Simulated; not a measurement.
# Se4SnCdCu2, PBE: a self-consistent calculation at fixed positions

Program: an electronic-structure code (development build), plane waves with its own PAW datasets. The cell matches entry 1531985 of the Crystallography Open Database, at 1.016 times its volume per atom.

## Input

Lengths are in Å, energies in eV and positions fractional. Keys for the starting density, mixing and convergence are left out.

```yaml
crystal:
  lattice:
    - [0.0, 5.865163, 0.0]
    - [5.865163, 0.0, 0.0]
    - [2.932581, 2.932581, -5.732702]
  atoms:
    - { symbol: Se, position: [0.39975, 0.39975, 0.7247] }
    - { symbol: Se, position: [0.60025, 0.12445, 0.2753] }
    - { symbol: Se, position: [0.87555, 0.87555, 0.7247] }
    - { symbol: Se, position: [0.12445, 0.60025, 0.2753] }
    - { symbol: Sn, position: [0.5, 0.5, 0.0] }
    - { symbol: Cd, position: [0.0, 0.0, 0.0] }
    - { symbol: Cu, position: [0.75, 0.25, 0.5] }
    - { symbol: Cu, position: [0.25, 0.75, 0.5] }
kpoints:
  mp_grid: { grid: [4, 4, 3], shift: [0.0, 0.0, 0.5] }
magnetization:
  spin_polarized: false
scf:
  occupations: { method: fermi_dirac, width: 0.0114 }
  lower_state_search: "off"
hamiltonian:
  pseudopotentials: { kind: paw }
  xc: pbe
basis:
  ecutwfc: 420
```

## Result

- Free energy: -49408.1566 eV per cell, -6176.0196 eV per atom (its zero depends on the PAW datasets)
- Energy extrapolated to zero smearing: -49408.1566 eV per cell
- Valence electrons: 136
- k-points at the start of the run: 17
- Spin: not polarised

Electrons near each atom are the smooth valence density's integral over a sphere (radii in Å: Se 1.40, Sn 1.40, Cd 1.40, Cu 1.40). The spheres may overlap, only waves up to 11 Å⁻¹ are summed, and the values aren't ionic charges.

| Atom | Electrons |
|---|---|
| Se 1 | 15.13 |
| Se 2 | 15.13 |
| Se 3 | 15.13 |
| Se 4 | 15.13 |
| Sn 5 | 12.37 |
| Cd 6 | 18.70 |
| Cu 7 | 18.56 |
| Cu 8 | 18.56 |

Long-wave Fourier components of the smooth valence density, as its integral over the cell times exp(-iG·r), in electrons:

| h k l | d, Å | Re | Im |
|---|---|---|---|
| 0 0 1 | 5.733 | -14.7 | 0.00 |
| 0 1 0 | 5.222 | 3.22 | 0.00 |
| 0 1 1 | 5.222 | 3.22 | 0.00 |
| 1 0 0 | 5.222 | 3.22 | 0.00 |
| 1 0 1 | 5.222 | 3.22 | 0.00 |
| 1 1 1 | 4.147 | -6.48 | 0.00 |
| 1 -1 0 | 4.147 | -6.49 | 0.00 |
| 1 1 0 | 3.360 | 53.7 | 45.8 |
| 1 1 2 | 3.360 | 53.7 | -45.8 |
| 1 -1 -1 | 3.360 | 53.7 | -45.8 |
| 1 -1 1 | 3.360 | 53.7 | 45.8 |
| 1 0 -1 | 3.202 | 8.48 | 0.00 |
| 0 1 2 | 3.202 | 8.48 | 0.00 |
| 0 1 -1 | 3.202 | 8.48 | 0.00 |

This state isn't known to be the ground state.
